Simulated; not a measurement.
# Se6B2Tl2, a composed functional: a self-consistent calculation at fixed positions

Program: an electronic-structure code (development build), plane waves with its own PAW datasets. The cell is strained, with displaced atoms. It was generated, and needn't be a real material.

## Input

Lengths are in Å, energies in eV and positions fractional. Keys for the starting density, mixing and convergence are left out.

```yaml
crystal:
  lattice:
    - [-2.914995, 0.040102, 6.503293]
    - [6.123372, 0.084735, -0.084807]
    - [1.687388, 6.06099, 3.283842]
  atoms:
    - { symbol: Se, position: [0.075991, 0.092994, 0.866599] }
    - { symbol: Se, position: [0.946081, 0.462344, 0.134373] }
    - { symbol: B, position: [0.734819, 0.815392, 0.046149] }
    - { symbol: B, position: [0.769014, 0.348615, 0.96018] }
    - { symbol: Se, position: [0.514121, 0.95732, 0.103451] }
    - { symbol: Se, position: [0.621766, 0.573201, 0.893799] }
    - { symbol: Se, position: [0.696155, 0.587274, 0.330437] }
    - { symbol: Se, position: [0.026447, 0.409997, 0.665934] }
    - { symbol: Tl, position: [0.108566, 0.076205, 0.359836] }
    - { symbol: Tl, position: [0.452421, 0.924365, 0.65722] }
kpoints:
  mp_grid: { grid: [2, 2, 2], shift: [0, 0, 0] }
magnetization:
  spin_polarized: false
scf:
  occupations: { method: fermi_dirac }
hamiltonian:
  pseudopotentials: { kind: paw }
  xc: { exchange: pbesol, correlation: pbesol, exx: { coeff: 0.245 } }
basis:
  ecutwfc: 420
```

## Result

The hybrid ran on the mesh above. Its free energy and density were then corrected to a 3×4×3 mesh, by adding the change that a PBEsol run showed between the two meshes.

- Free energy: -55611.5511 eV per cell, -5561.1551 eV per atom (its zero depends on the PAW datasets)
- Valence electrons: 128
- k-points at the start of the run: 8
- Spin: not polarised

Electrons near each atom are the smooth valence density's integral over a sphere (radii in Å: Se 1.40, B 1.15, Tl 1.40). The spheres may overlap, only waves up to 11 Å⁻¹ are summed, and the values aren't ionic charges.

| Atom | Electrons |
|---|---|
| Se 1 | 15.19 |
| Se 2 | 15.05 |
| B 3 | 3.07 |
| B 4 | 2.92 |
| Se 5 | 15.25 |
| Se 6 | 15.16 |
| Se 7 | 15.11 |
| Se 8 | 15.09 |
| Tl 9 | 11.13 |
| Tl 10 | 11.13 |

Long-wave Fourier components of the smooth valence density, as its integral over the cell times exp(-iG·r), in electrons:

| h k l | d, Å | Re | Im |
|---|---|---|---|
| 0 0 1 | 5.995 | 19.5 | 0.58 |
| 1 0 1 | 5.749 | 7.86 | 15.8 |
| 1 0 0 | 5.629 | 8.89 | 15.1 |
| 1 -1 0 | 5.515 | 0.60 | 1.01 |
| 0 1 1 | 5.107 | 7.94 | 4.44 |
| 0 1 0 | 4.970 | -6.69 | -1.03 |
| 1 -1 -1 | 4.087 | 12.8 | -1.41 |
| 1 -1 1 | 4.031 | -14.0 | 2.40 |
| 1 1 1 | 3.537 | 0.37 | 0.96 |
| 1 0 2 | 3.438 | -15.3 | 3.88 |
| 2 -1 1 | 3.372 | -14.6 | -9.55 |
| 2 -1 0 | 3.363 | 14.2 | 11.0 |
| 1 0 -1 | 3.361 | -17.2 | 5.08 |
| 0 1 2 | 3.300 | 5.70 | 1.84 |

This state isn't known to be the ground state.
